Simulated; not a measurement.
# V2O6B2, PBE: a self-consistent calculation at fixed positions

Program: an electronic-structure code (development build), plane waves with its own PAW datasets. The cell is a known structure type with other elements put in, at an estimated volume. It was generated, and needn't be a real material.

## Input

Lengths are in Å, energies in eV and positions fractional. Keys for the starting density, mixing and convergence are left out.

```yaml
crystal:
  lattice:
    - [2.289499, 3.965524, 0.0]
    - [-2.289499, 3.965524, 0.0]
    - [0.0, -2.643683, 4.749551]
  atoms:
    - { symbol: V, position: [0.0, 0.0, 0.0] }
    - { symbol: V, position: [0.5, 0.5, 0.5] }
    - { symbol: O, position: [0.95, 0.25, 0.75] }
    - { symbol: O, position: [0.55, 0.95, 0.75] }
    - { symbol: O, position: [0.25, 0.55, 0.75] }
    - { symbol: O, position: [0.05, 0.75, 0.25] }
    - { symbol: O, position: [0.45, 0.05, 0.25] }
    - { symbol: O, position: [0.75, 0.45, 0.25] }
    - { symbol: B, position: [0.25, 0.25, 0.75] }
    - { symbol: B, position: [0.75, 0.75, 0.25] }
kpoints:
  mp_grid: { grid: [5, 5, 4], shift: [0.5, 0.5, 0.5] }
magnetization:
  spin_polarized: false
scf:
  occupations: { method: methfessel_paxton, width: 0.0206 }
  lower_state_search: "off"
hamiltonian:
  pseudopotentials: { kind: paw }
  xc: pbe
basis:
  ecutwfc: 420
```

## Result

- Free energy: -9547.7365 eV per cell, -954.7736 eV per atom (its zero depends on the PAW datasets)
- Energy extrapolated to zero smearing: -9547.7365 eV per cell
- Valence electrons: 68
- k-points at the start of the run: 30
- Spin: not polarised

Electrons near each atom are the smooth valence density's integral over a sphere (radii in Å: V 1.40, O 0.95, B 1.15). The spheres may overlap, only waves up to 11 Å⁻¹ are summed, and the values aren't ionic charges.

| Atom | Electrons |
|---|---|
| V 1 | 12.86 |
| V 2 | 12.86 |
| O 3 | 5.93 |
| O 4 | 5.93 |
| O 5 | 5.93 |
| O 6 | 5.93 |
| O 7 | 5.93 |
| O 8 | 5.93 |
| B 9 | 5.36 |
| B 10 | 5.36 |

Long-wave Fourier components of the smooth valence density, as its integral over the cell times exp(-iG·r), in electrons:

| h k l | d, Å | Re | Im |
|---|---|---|---|
| 0 1 -1 | 3.465 | 11.5 | 0.00 |
| 1 0 -1 | 3.465 | 11.5 | 0.00 |
| 1 1 0 | 3.465 | 11.5 | 0.00 |
| 0 1 1 | 2.650 | 20.1 | 0.00 |
| 1 0 1 | 2.650 | 20.1 | 0.00 |
| 1 1 -2 | 2.650 | 20.1 | 0.00 |
| 0 0 2 | 2.375 | -10.3 | 0.00 |
| 1 2 -1 | 2.289 | 4.28 | 0.00 |
| 1 -1 0 | 2.289 | 4.27 | 0.00 |
| 2 1 -1 | 2.289 | 4.28 | 0.00 |
| 1 2 0 | 2.062 | -15.8 | 0.00 |
| 1 2 -2 | 2.062 | 15.8 | 0.00 |
| 1 -1 1 | 2.062 | -15.8 | 0.00 |
| 1 -1 -1 | 2.062 | 15.8 | 0.00 |

This state isn't known to be the ground state.
